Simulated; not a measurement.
# Cr4S8Cd2, RPBE: a self-consistent calculation at fixed positions

Program: an electronic-structure code (development build), plane waves with its own PAW datasets. The cell matches entry 1541138 of the Crystallography Open Database, at 0.984 times its volume per atom.

## Input

Lengths are in Å, energies in eV and positions fractional. Keys for the starting density, mixing and convergence are left out.

```yaml
crystal:
  lattice:
    - [0.0, 5.08158574, 5.08158574]
    - [5.08158574, 0.0, 5.08158574]
    - [5.08158574, 5.08158574, 0.0]
  atoms:
    - { symbol: Cr, position: [0.625, 0.625, 0.625] }
    - { symbol: Cr, position: [0.125, 0.625, 0.625] }
    - { symbol: Cr, position: [0.625, 0.625, 0.125] }
    - { symbol: Cr, position: [0.625, 0.125, 0.625] }
    - { symbol: S, position: [0.3893, 0.3893, 0.3893] }
    - { symbol: S, position: [0.4179, 0.8607, 0.8607] }
    - { symbol: S, position: [0.3893, 0.3893, 0.8321] }
    - { symbol: S, position: [0.8607, 0.4179, 0.8607] }
    - { symbol: S, position: [0.8321, 0.3893, 0.3893] }
    - { symbol: S, position: [0.8607, 0.8607, 0.8607] }
    - { symbol: S, position: [0.3893, 0.8321, 0.3893] }
    - { symbol: S, position: [0.8607, 0.8607, 0.4179] }
    - { symbol: Cd, position: [0.0, 0.0, 0.0] }
    - { symbol: Cd, position: [0.25, 0.25, 0.25] }
kpoints:
  mp_grid: { grid: [3, 3, 3], shift: [0.0, 0.0, 0.0] }
magnetization:
  spin_polarized: false
scf:
  occupations: { method: gaussian, width: 0.1278 }
  lower_state_search: "off"
hamiltonian:
  pseudopotentials: { kind: paw }
  xc: rpbe
basis:
  ecutwfc: 420
```

## Result

- Free energy: -37302.9058 eV per cell, -2664.4933 eV per atom (its zero depends on the PAW datasets)
- Energy extrapolated to zero smearing: -37302.7615 eV per cell
- Valence electrons: 144
- k-points at the start of the run: 4
- Spin: not polarised

Electrons near each atom are the smooth valence density's integral over a sphere (radii in Å: Cr 1.40, S 1.32, Cd 1.40). The spheres may overlap, only waves up to 11 Å⁻¹ are summed, and the values aren't ionic charges.

| Atom | Electrons |
|---|---|
| Cr 1 | 13.45 |
| Cr 2 | 13.45 |
| Cr 3 | 13.45 |
| Cr 4 | 13.45 |
| S 5 | 5.46 |
| S 6 | 5.46 |
| S 7 | 5.46 |
| S 8 | 5.46 |
| S 9 | 5.46 |
| S 10 | 5.46 |
| S 11 | 5.46 |
| S 12 | 5.46 |
| Cd 13 | 18.91 |
| Cd 14 | 18.91 |

Long-wave Fourier components of the smooth valence density, as its integral over the cell times exp(-iG·r), in electrons:

| h k l | d, Å | Re | Im |
|---|---|---|---|
| 0 0 1 | 5.868 | -3.45 | 3.45 |
| 0 1 0 | 5.868 | -3.45 | 3.45 |
| 1 0 0 | 5.868 | -3.45 | 3.45 |
| 1 1 1 | 5.868 | -3.45 | -3.45 |
| 0 1 -1 | 3.593 | 30.6 | 0.00 |
| 1 0 -1 | 3.593 | 30.6 | 0.00 |
| 1 1 2 | 3.593 | 30.6 | 0.00 |
| 1 2 1 | 3.593 | 30.6 | 0.00 |
| 1 -1 0 | 3.593 | 30.6 | 0.00 |
| 2 1 1 | 3.593 | 30.6 | 0.00 |
| 0 1 2 | 3.064 | 26.3 | 26.3 |
| 0 2 1 | 3.064 | 26.3 | 26.3 |
| 1 0 2 | 3.064 | 26.3 | 26.3 |
| 1 1 -1 | 3.064 | 26.3 | -26.3 |

This state isn't known to be the ground state.
